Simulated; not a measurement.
# Li4C2O6, PBE: a self-consistent calculation at fixed positions

Program: an electronic-structure code (development build), plane waves with its own PAW datasets. The cell is strained, with displaced atoms. It was generated, and needn't be a real material.

## Input

Lengths are in Å, energies in eV and positions fractional. Keys for the starting density, mixing and convergence are left out.

```yaml
crystal:
  lattice:
    - [4.326902, 2.527902, -0.016993]
    - [4.315326, -2.508448, 0.010776]
    - [2.689134, 0.037438, -5.833067]
  atoms:
    - { symbol: Li, position: [0.630182, 0.740073, 0.176257] }
    - { symbol: Li, position: [0.252429, 0.315513, 0.355125] }
    - { symbol: Li, position: [0.377643, 0.226447, 0.861565] }
    - { symbol: Li, position: [0.75228, 0.638098, 0.672665] }
    - { symbol: C, position: [0.065485, 0.920989, 0.733569] }
    - { symbol: C, position: [0.961316, 0.08459, 0.25218] }
    - { symbol: O, position: [0.299935, 0.687967, 0.738604] }
    - { symbol: O, position: [0.706864, 0.312964, 0.235363] }
    - { symbol: O, position: [0.067086, 0.227378, 0.676707] }
    - { symbol: O, position: [0.780087, 0.917154, 0.836645] }
    - { symbol: O, position: [0.924377, 0.788761, 0.297562] }
    - { symbol: O, position: [0.18171, 0.103665, 0.188811] }
kpoints:
  mp_grid: { grid: [4, 4, 3], shift: [0.5, 0.0, 0.0] }
magnetization:
  spin_polarized: false
scf:
  occupations: { method: fermi_dirac }
  lower_state_search: "off"
hamiltonian:
  pseudopotentials: { kind: paw }
  xc: pbe
basis:
  ecutwfc: 420
```

## Result

- Free energy: -4729.4573 eV per cell, -394.1214 eV per atom (its zero depends on the PAW datasets)
- Energy extrapolated to zero smearing: -4729.4573 eV per cell
- Valence electrons: 56
- k-points at the start of the run: 24
- Spin: not polarised

Electrons near each atom are the smooth valence density's integral over a sphere (radii in Å: Li 1.40, C 1.06, O 0.95). The spheres may overlap, only waves up to 11 Å⁻¹ are summed, and the values aren't ionic charges.

| Atom | Electrons |
|---|---|
| Li 1 | 3.38 |
| Li 2 | 3.36 |
| Li 3 | 3.44 |
| Li 4 | 3.27 |
| C 5 | 5.75 |
| C 6 | 6.73 |
| O 7 | 6.12 |
| O 8 | 6.07 |
| O 9 | 5.80 |
| O 10 | 5.92 |
| O 11 | 5.74 |
| O 12 | 6.39 |

Long-wave Fourier components of the smooth valence density, as its integral over the cell times exp(-iG·r), in electrons:

| h k l | d, Å | Re | Im |
|---|---|---|---|
| 0 0 1 | 5.831 | 0.58 | -0.91 |
| 0 1 0 | 4.239 | 9.23 | -1.06 |
| 1 0 0 | 4.237 | 11.7 | 0.55 |
| 1 1 1 | 4.162 | -2.22 | 1.16 |
| 1 1 0 | 3.923 | 2.98 | -1.44 |
| 1 0 1 | 3.891 | 1.88 | 0.59 |
| 0 1 1 | 3.850 | -2.85 | -0.45 |
| 0 1 -1 | 3.121 | 9.96 | 0.67 |
| 1 0 -1 | 3.098 | -8.67 | 3.25 |
| 1 1 2 | 3.025 | -24.4 | -1.01 |
| 0 0 2 | 2.915 | -27.1 | -1.42 |
| 1 1 -1 | 2.762 | 1.42 | 1.58 |
| 1 0 2 | 2.720 | -10.4 | -2.29 |
| 0 1 2 | 2.691 | -7.64 | 0.79 |

This state isn't known to be the ground state.
